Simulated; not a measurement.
# Tm2Sn4Ge, PBE: a self-consistent calculation at fixed positions

Program: an electronic-structure code (development build), plane waves with its own PAW datasets. The cell is a crystal's, with a point defect. It was generated, and needn't be a real material.

## Input

Lengths are in Å, energies in eV and positions fractional. Keys for the starting density, mixing and convergence are left out.

```yaml
crystal:
  lattice:
    - [4.59213, 0.033759, 0.092867]
    - [2.229683, -8.889273, 0.216749]
    - [-0.089693, 0.083655, -4.284049]
  atoms:
    - { symbol: Tm, position: [0.119916, 0.799325, 0.757543] }
    - { symbol: Tm, position: [0.918305, 0.228616, 0.259614] }
    - { symbol: Sn, position: [0.733146, 0.496195, 0.798324] }
    - { symbol: Sn, position: [0.245523, 0.505467, 0.252336] }
    - { symbol: Sn, position: [0.420964, 0.110805, 0.749925] }
    - { symbol: Sn, position: [0.60639, 0.886963, 0.253982] }
    - { symbol: Ge, position: [0.285059, 0.416859, 0.79762] }
kpoints:
  mp_grid: { grid: [4, 2, 4], shift: [0.5, 0.5, 0.5] }
magnetization:
  spin_polarized: false
scf:
  occupations: { method: fermi_dirac }
  lower_state_search: "off"
hamiltonian:
  pseudopotentials: { kind: paw }
  xc: pbe
basis:
  ecutwfc: 420
```

## Result

- Free energy: -54212.0670 eV per cell, -7744.5810 eV per atom (its zero depends on the PAW datasets)
- Energy extrapolated to zero smearing: -54211.6821 eV per cell
- Valence electrons: 116
- k-points at the start of the run: 16
- Spin: not polarised

Electrons near each atom are the smooth valence density's integral over a sphere (radii in Å: Tm 1.40, Sn 1.40, Ge 1.40). The spheres may overlap, only waves up to 11 Å⁻¹ are summed, and the values aren't ionic charges.

| Atom | Electrons |
|---|---|
| Tm 1 | 20.80 |
| Tm 2 | 20.85 |
| Sn 3 | 12.58 |
| Sn 4 | 12.84 |
| Sn 5 | 12.33 |
| Sn 6 | 12.27 |
| Ge 7 | 13.94 |

Long-wave Fourier components of the smooth valence density, as its integral over the cell times exp(-iG·r), in electrons:

| h k l | d, Å | Re | Im |
|---|---|---|---|
| 0 1 0 | 8.900 | -8.11 | -7.17 |
| 1 0 0 | 4.461 | 9.10 | -13.5 |
| 0 2 0 | 4.450 | -2.93 | 15.7 |
| 1 1 0 | 4.426 | 4.76 | 6.87 |
| 0 0 1 | 4.279 | 5.81 | 10.4 |
| 0 1 -1 | 3.917 | 10.4 | 5.52 |
| 0 1 1 | 3.799 | -21.6 | -5.43 |
| 1 -1 0 | 3.658 | -11.8 | 8.87 |
| 1 2 0 | 3.602 | -22.4 | -1.62 |
| 1 1 -1 | 3.156 | 15.1 | -1.39 |
| 0 2 -1 | 3.147 | 10.2 | -3.86 |
| 1 0 -1 | 3.136 | -22.0 | 4.93 |
| 1 0 1 | 3.042 | 19.6 | -7.50 |
| 0 2 1 | 3.026 | -2.05 | 10.1 |

This state isn't known to be the ground state.
